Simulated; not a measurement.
# C2B4Li4, PBE: a self-consistent calculation at fixed positions

Program: an electronic-structure code (development build), plane waves with its own PAW datasets. The cell is strained, with displaced atoms. It was generated, and needn't be a real material.

## Input

Lengths are in Å, energies in eV and positions fractional. Keys for the starting density, mixing and convergence are left out.

```yaml
crystal:
  lattice:
    - [4.175508, 0.144457, -0.072246]
    - [0.144457, 4.250075, -0.010474]
    - [-0.124028, -0.017982, 7.215925]
  atoms:
    - { symbol: C, position: [0.002316, 0.50071, 0.209559] }
    - { symbol: C, position: [0.476708, 0.003748, 0.773535] }
    - { symbol: B, position: [0.246322, 0.499273, 0.056356] }
    - { symbol: B, position: [0.493688, 0.757794, 0.95607] }
    - { symbol: B, position: [0.762941, 0.480825, 0.043542] }
    - { symbol: B, position: [0.488847, 0.239577, 0.952926] }
    - { symbol: Li, position: [0.001946, 0.996197, 0.504082] }
    - { symbol: Li, position: [0.502759, 0.484558, 0.516869] }
    - { symbol: Li, position: [0.518034, 0.016899, 0.20449] }
    - { symbol: Li, position: [0.014157, 0.489031, 0.779085] }
kpoints:
  mp_grid: { grid: [4, 4, 3], shift: [0.0, 0.5, 0.0] }
magnetization:
  spin_polarized: false
scf:
  occupations: { method: fermi_dirac }
  lower_state_search: "off"
hamiltonian:
  pseudopotentials: { kind: paw }
  xc: pbe
basis:
  ecutwfc: 420
```

## Result

- Free energy: -1939.3651 eV per cell, -193.9365 eV per atom (its zero depends on the PAW datasets)
- Energy extrapolated to zero smearing: -1939.3349 eV per cell
- Valence electrons: 32
- k-points at the start of the run: 24
- Spin: not polarised

Electrons near each atom are the smooth valence density's integral over a sphere (radii in Å: C 1.06, B 1.15, Li 1.40). The spheres may overlap, only waves up to 11 Å⁻¹ are summed, and the values aren't ionic charges.

| Atom | Electrons |
|---|---|
| C 1 | 3.86 |
| C 2 | 3.64 |
| B 3 | 3.53 |
| B 4 | 3.23 |
| B 5 | 3.49 |
| B 6 | 3.40 |
| Li 7 | 2.43 |
| Li 8 | 2.37 |
| Li 9 | 2.91 |
| Li 10 | 2.78 |

Long-wave Fourier components of the smooth valence density, as its integral over the cell times exp(-iG·r), in electrons:

| h k l | d, Å | Re | Im |
|---|---|---|---|
| 0 0 1 | 7.213 | 7.61 | 0.36 |
| 0 1 0 | 4.242 | -3.81 | -0.87 |
| 1 0 0 | 4.166 | -3.67 | -0.67 |
| 1 0 -1 | 3.662 | -3.90 | 2.65 |
| 0 1 -1 | 3.662 | -3.35 | -2.84 |
| 0 1 1 | 3.652 | -3.32 | 2.51 |
| 0 0 2 | 3.606 | 1.03 | -1.68 |
| 1 0 1 | 3.555 | -2.42 | -2.92 |
| 1 1 0 | 3.080 | -5.06 | 0.37 |
| 1 -1 0 | 2.876 | -4.79 | -0.33 |
| 1 1 -1 | 2.861 | -5.97 | -0.18 |
| 1 1 1 | 2.804 | -4.50 | 0.03 |
| 1 0 -2 | 2.774 | -2.07 | 1.14 |
| 0 1 -2 | 2.752 | -1.64 | -1.41 |

This state isn't known to be the ground state.
